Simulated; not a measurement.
# Ru2TbSi2, PBE: a self-consistent calculation at fixed positions

Program: an electronic-structure code (development build), plane waves with its own PAW datasets. The cell matches entry 1537708 of the Crystallography Open Database, at 1.019 times its volume per atom.

## Input

Lengths are in Å, energies in eV and positions fractional. Keys for the starting density, mixing and convergence are left out.

```yaml
crystal:
  lattice:
    - [-2.07693308, 2.07693308, 4.78982629]
    - [2.07693308, -2.07693308, 4.78982629]
    - [2.07693308, 2.07693308, -4.78982629]
  atoms:
    - { symbol: Ru, position: [0.75, 0.25, 0.5] }
    - { symbol: Ru, position: [0.25, 0.75, 0.5] }
    - { symbol: Tb, position: [0.0, 0.0, 0.0] }
    - { symbol: Si, position: [0.371, 0.371, 0.0] }
    - { symbol: Si, position: [0.629, 0.629, 0.0] }
kpoints:
  mp_grid: { grid: [5, 5, 6], shift: [0.5, 0.5, 0.5] }
magnetization:
  spin_polarized: true
scf:
  occupations: { method: fermi_dirac }
hamiltonian:
  pseudopotentials: { kind: paw }
  xc: pbe
basis:
  ecutwfc: 420
```

## Result

- Free energy: -22977.1827 eV per cell, -4595.4365 eV per atom (its zero depends on the PAW datasets)
- Energy extrapolated to zero smearing: -22977.0605 eV per cell
- Valence electrons: 59
- k-points at the start of the run: 45
- Spin: collinear
- Total spin moment of the cell: about 6.0 μB

Electrons near each atom are the smooth valence density's integral over a sphere (radii in Å: Ru 1.40, Tb 1.40, Si 1.40). The spheres may overlap, only waves up to 11 Å⁻¹ are summed, and the values aren't ionic charges. The spin moments are the program's own, from other spheres that don't overlap.

| Atom | Electrons | Spin moment, μB |
|---|---|---|
| Ru 1 | 15.49 | 0.02 |
| Ru 2 | 15.49 | 0.02 |
| Tb 3 | 16.73 | 5.90 |
| Si 4 | 4.01 | 0.00 |
| Si 5 | 4.01 | 0.00 |

Long-wave Fourier components of the smooth valence density, as its integral over the cell times exp(-iG·r), in electrons:

| h k l | d, Å | Re | Im |
|---|---|---|---|
| 1 1 -1 | 4.790 | -11.2 | 0.00 |
| 0 1 0 | 3.811 | 11.0 | 0.00 |
| 0 1 -1 | 3.811 | 11.0 | 0.00 |
| 1 0 0 | 3.811 | 11.0 | 0.00 |
| 1 0 -1 | 3.811 | 11.0 | 0.00 |
| 0 0 1 | 2.937 | -5.63 | 0.00 |
| 1 -1 0 | 2.937 | -5.63 | 0.00 |
| 1 2 -2 | 2.532 | 10.8 | 0.00 |
| 1 2 -1 | 2.532 | 10.8 | 0.00 |
| 2 1 -2 | 2.532 | 10.8 | 0.00 |
| 2 1 -1 | 2.532 | 10.8 | 0.00 |
| 0 2 -1 | 2.504 | 25.7 | 0.00 |
| 1 1 0 | 2.504 | 25.7 | 0.00 |
| 1 1 -2 | 2.504 | 25.7 | 0.00 |

This state isn't known to be the ground state. An open f shell has many self-consistent states, and a run often ends in a higher one.
